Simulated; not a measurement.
# CuF3, PBE: a self-consistent calculation at fixed positions

Program: an electronic-structure code (development build), plane waves with its own PAW datasets. The cell is a known structure type with other elements put in, at an estimated volume. It was generated, and needn't be a real material.

## Input

Lengths are in Å, energies in eV and positions fractional. Keys for the starting density, mixing and convergence are left out.

```yaml
crystal:
  lattice:
    - [3.74166622, 0.0, 0.0]
    - [0.0, 3.74166622, 0.0]
    - [0.0, 0.0, 3.74166622]
  atoms:
    - { symbol: Cu, position: [0.0, 0.0, 0.0], spin: 2.0 }
    - { symbol: F, position: [0.5, 0.0, 0.0] }
    - { symbol: F, position: [0.0, 0.5, 0.0] }
    - { symbol: F, position: [0.0, 0.0, 0.5] }
kpoints:
  mp_grid: { grid: [5, 5, 5], shift: [0.5, 0.5, 0.5] }
magnetization:
  spin_polarized: true
scf:
  occupations: { method: fermi_dirac }
hamiltonian:
  pseudopotentials: { kind: paw }
  xc: pbe
basis:
  ecutwfc: 420
```

## Result

- Free energy: -9047.2460 eV per cell, -2261.8115 eV per atom (its zero depends on the PAW datasets)
- Energy extrapolated to zero smearing: -9047.2311 eV per cell
- Valence electrons: 40
- k-points at the start of the run: 10
- Spin: collinear, with every site's spin moment under 0.01 μB

Electrons near each atom are the smooth valence density's integral over a sphere (radii in Å: Cu 1.40, F 0.96). The spheres may overlap, only waves up to 11 Å⁻¹ are summed, and the values aren't ionic charges.

| Atom | Electrons |
|---|---|
| Cu 1 | 19.71 |
| F 2 | 6.69 |
| F 3 | 6.69 |
| F 4 | 6.69 |

Long-wave Fourier components of the smooth valence density, as its integral over the cell times exp(-iG·r), in electrons:

| h k l | d, Å | Re | Im |
|---|---|---|---|
| 0 0 1 | 3.742 | 21.4 | 0.00 |
| 0 1 0 | 3.742 | 21.4 | 0.00 |
| 1 0 0 | 3.742 | 21.4 | 0.00 |
| 0 1 1 | 2.646 | 8.35 | 0.00 |
| 0 1 -1 | 2.646 | 8.35 | 0.00 |
| 1 0 1 | 2.646 | 8.35 | 0.00 |
| 1 0 -1 | 2.646 | 8.35 | 0.00 |
| 1 1 0 | 2.646 | 8.35 | 0.00 |
| 1 -1 0 | 2.646 | 8.35 | 0.00 |
| 1 1 1 | 2.160 | -0.89 | 0.00 |
| 1 1 -1 | 2.160 | -0.89 | 0.00 |
| 1 -1 1 | 2.160 | -0.89 | 0.00 |
| 1 -1 -1 | 2.160 | -0.89 | 0.00 |
| 0 0 2 | 1.871 | 21.7 | 0.00 |

This state isn't known to be the ground state.
